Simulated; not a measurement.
# Li2PdSn, r2SCAN: a self-consistent calculation at fixed positions

Program: an electronic-structure code (development build), plane waves with its own PAW datasets. The cell is a slab in vacuum. It was generated, and needn't be a real material.

## Input

Lengths are in Å, energies in eV and positions fractional. Keys for the starting density, mixing and convergence are left out.

```yaml
crystal:
  lattice:
    - [4.543988, 0.0, 0.0]
    - [2.300917, 3.863064, 0.0]
    - [0.0, 0.0, 19.40022149]
  atoms:
    - { symbol: Li, position: [0.529701, 0.585043, 0.43813933] }
    - { symbol: Pd, position: [0.879253, 0.848285, 0.46432494] }
    - { symbol: Li, position: [0.553599, 0.557404, 0.56186067] }
    - { symbol: Sn, position: [0.180359, 0.225457, 0.53351004] }
kpoints:
  mp_grid: { grid: [5, 5, 1], shift: [0.5, 0.0, 0.0] }
magnetization:
  spin_polarized: false
scf:
  occupations: { method: fermi_dirac }
  lower_state_search: "off"
hamiltonian:
  pseudopotentials: { kind: paw }
  xc: r2scan
efield:
  axis: 3
  dipole_correction: true
basis:
  ecutwfc: 500
```

## Result

- Free energy: -13434.2280 eV per cell, -3358.5570 eV per atom (its zero depends on the PAW datasets)
- Energy extrapolated to zero smearing: -13434.1867 eV per cell
- Valence electrons: 38
- k-points at the start of the run: 13
- Spin: not polarised

Electrons near each atom are the smooth valence density's integral over a sphere (radii in Å: Li 1.40, Pd 1.40, Sn 1.40). The spheres may overlap, only waves up to 11 Å⁻¹ are summed, and the values aren't ionic charges.

| Atom | Electrons |
|---|---|
| Li 1 | 2.68 |
| Pd 2 | 17.18 |
| Li 3 | 2.71 |
| Sn 4 | 12.23 |

Long-wave Fourier components of the smooth valence density, as its integral over the cell times exp(-iG·r), in electrons:

| h k l | d, Å | Re | Im |
|---|---|---|---|
| 0 0 1 | 19.400 | -36.3 | -1.08 |
| 0 0 2 | 9.700 | 31.6 | 2.09 |
| 0 0 3 | 6.467 | -24.8 | -2.96 |
| 0 0 4 | 4.850 | 17.0 | 3.59 |
| 1 1 0 | 3.930 | -7.18 | 5.50 |
| 1 0 0 | 3.904 | 10.4 | 1.59 |
| 0 0 5 | 3.880 | -9.48 | -3.89 |
| 0 1 0 | 3.863 | 5.85 | 3.27 |
| 1 1 1 | 3.851 | 11.2 | -6.68 |
| 1 1 -1 | 3.851 | 2.91 | -4.16 |
| 1 0 1 | 3.827 | -6.35 | -2.80 |
| 1 0 -1 | 3.827 | -14.0 | -0.19 |
| 0 1 1 | 3.789 | -1.20 | -4.54 |
| 0 1 -1 | 3.789 | -10.4 | -1.63 |

This state isn't known to be the ground state.
